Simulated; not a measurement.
# Co4YClBi2, PBEsol with spin-orbit coupling: a self-consistent calculation at fixed positions

Program: an electronic-structure code (development build), plane waves with its own PAW datasets. The cell is a known structure type with other elements put in, at an estimated volume. It was generated, and needn't be a real material.

## Input

Lengths are in Å, energies in eV and positions fractional. Keys for the starting density, mixing and convergence are left out.

```yaml
crystal:
  lattice:
    - [3.900034, 0.0, 0.0]
    - [0.0, 3.900034, 0.0]
    - [0.0, 0.0, 9.002105]
  atoms:
    - { symbol: Co, position: [0.5, 0.0, 0.846], spin: 3, spin_axis: [1.0, 0.0, 0.0] }
    - { symbol: Co, position: [0.0, 0.5, 0.846], spin: 3, spin_axis: [1.0, 0.0, 0.0] }
    - { symbol: Co, position: [0.5, 0.0, 0.154], spin: 3, spin_axis: [1.0, 0.0, 0.0] }
    - { symbol: Co, position: [0.0, 0.5, 0.154], spin: 3, spin_axis: [1.0, 0.0, 0.0] }
    - { symbol: "Y", position: [0.0, 0.0, 0.0] }
    - { symbol: Cl, position: [0.0, 0.0, 0.5] }
    - { symbol: Bi, position: [0.5, 0.5, 0.7193] }
    - { symbol: Bi, position: [0.5, 0.5, 0.2807] }
kpoints:
  mp_grid: { grid: [5, 5, 2], shift: [0.0, 0.0, 0.5] }
magnetization:
  noncollinear: true
  spin_orbit: true
scf:
  occupations: { method: gaussian, width: 0.0158 }
hamiltonian:
  pseudopotentials: { kind: paw_fr }
  xc: pbesol
basis:
  ecutwfc: 420
```

## Result

- Free energy: -49786.6983 eV per cell, -6223.3373 eV per atom (its zero depends on the PAW datasets)
- Energy extrapolated to zero smearing: -49786.6978 eV per cell
- Valence electrons: 116
- k-points at the start of the run: 9
- Spin: spinor wavefunctions
- Total spin moment of the cell: about (0.6, 0.0, 0.0) μB

Electrons near each atom are the smooth valence density's integral over a sphere (radii in Å: Co 1.39, Y 1.40, Cl 1.28, Bi 1.40). The spheres may overlap, only waves up to 11 Å⁻¹ are summed, and the values aren't ionic charges. The spin moments are the program's own, under a smooth weight round each atom that overlaps its neighbours', so an atom can show some of a neighbour's spin and they needn't add up to the total.

| Atom | Electrons | Spin moment (x, y, z), μB |
|---|---|---|
| Co 1 | 17.41 | 0.12, 0.00, 0.00 |
| Co 2 | 17.41 | 0.11, 0.00, 0.00 |
| Co 3 | 17.41 | 0.12, 0.00, 0.00 |
| Co 4 | 17.41 | 0.11, 0.00, 0.00 |
| Y 5 | 9.93 | 0.02, 0.00, 0.00 |
| Cl 6 | 6.13 | 0.03, 0.00, 0.00 |
| Bi 7 | 13.49 | 0.02, 0.00, 0.00 |
| Bi 8 | 13.49 | 0.02, 0.00, 0.00 |

Long-wave Fourier components of the smooth valence density, as its integral over the cell times exp(-iG·r), in electrons:

| h k l | d, Å | Re | Im |
|---|---|---|---|
| 0 0 1 | 9.002 | 35.3 | 0.00 |
| 0 0 2 | 4.501 | -28.4 | 0.00 |
| 0 1 0 | 3.900 | -8.18 | 0.00 |
| 1 0 0 | 3.900 | -8.18 | 0.00 |
| 0 1 1 | 3.579 | 5.56 | 0.00 |
| 0 1 -1 | 3.579 | 5.56 | 0.00 |
| 1 0 1 | 3.579 | 5.57 | 0.00 |
| 1 0 -1 | 3.579 | 5.57 | 0.00 |
| 0 0 3 | 3.001 | -38.8 | 0.00 |
| 0 1 2 | 2.947 | 23.0 | 0.00 |
| 0 1 -2 | 2.947 | 23.0 | 0.00 |
| 1 0 2 | 2.947 | 23.0 | 0.00 |
| 1 0 -2 | 2.947 | 23.0 | 0.00 |
| 1 1 0 | 2.758 | -26.1 | 0.00 |

This state isn't known to be the ground state.
